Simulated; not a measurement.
# Hf2Ru, r2SCAN: a self-consistent calculation at fixed positions

Program: an electronic-structure code (development build), plane waves with its own PAW datasets. The cell is a known structure type with other elements put in, then strained and with its atoms displaced. It was generated, and needn't be a real material.

## Input

Lengths are in Å, energies in eV and positions fractional. Keys for the starting density, mixing and convergence are left out.

```yaml
crystal:
  lattice:
    - [-0.053069, 3.144682, -0.007198]
    - [3.221467, -0.053069, 0.047108]
    - [1.501463, 1.558448, -5.451477]
  atoms:
    - { symbol: Hf, position: [0.299482, 0.374022, 0.319181] }
    - { symbol: Hf, position: [0.633061, 0.679426, 0.678785] }
    - { symbol: Ru, position: [0.007366, 0.047663, 0.004631] }
kpoints:
  mp_grid: { grid: [6, 6, 4], shift: [0.5, 0.5, 0.5] }
magnetization:
  spin_polarized: false
scf:
  occupations: { method: fermi_dirac, width: 0.0524 }
  lower_state_search: "off"
hamiltonian:
  pseudopotentials: { kind: paw }
  xc: r2scan
basis:
  ecutwfc: 500
```

## Result

- Free energy: -37357.9792 eV per cell, -12452.6597 eV per atom (its zero depends on the PAW datasets)
- Energy extrapolated to zero smearing: -37357.9693 eV per cell
- Valence electrons: 68
- k-points at the start of the run: 72
- Spin: not polarised

Electrons near each atom are the smooth valence density's integral over a sphere (radii in Å: Hf 1.40, Ru 1.40). The spheres may overlap, only waves up to 11 Å⁻¹ are summed, and the values aren't ionic charges.

| Atom | Electrons |
|---|---|
| Hf 1 | 24.17 |
| Hf 2 | 24.13 |
| Ru 3 | 15.21 |

Long-wave Fourier components of the smooth valence density, as its integral over the cell times exp(-iG·r), in electrons:

| h k l | d, Å | Re | Im |
|---|---|---|---|
| 0 0 1 | 5.470 | -5.74 | -0.53 |
| 0 1 0 | 3.113 | -10.6 | 0.44 |
| 0 1 1 | 3.064 | -7.91 | -0.39 |
| 1 0 1 | 3.024 | -9.75 | -5.08 |
| 1 0 0 | 3.018 | -7.33 | -4.15 |
| 0 0 2 | 2.735 | -11.9 | -0.79 |
| 0 1 -1 | 2.450 | 36.4 | -7.16 |
| 1 0 2 | 2.385 | 35.4 | 5.60 |
| 0 1 2 | 2.378 | 35.5 | -7.08 |
| 1 0 -1 | 2.376 | 35.7 | 5.77 |
| 1 -1 0 | 2.287 | 32.7 | 12.1 |
| 1 1 1 | 2.212 | 33.2 | -1.12 |
| 1 -1 1 | 2.128 | -2.08 | -1.96 |
| 1 -1 -1 | 2.092 | -6.02 | -2.95 |

This state isn't known to be the ground state.
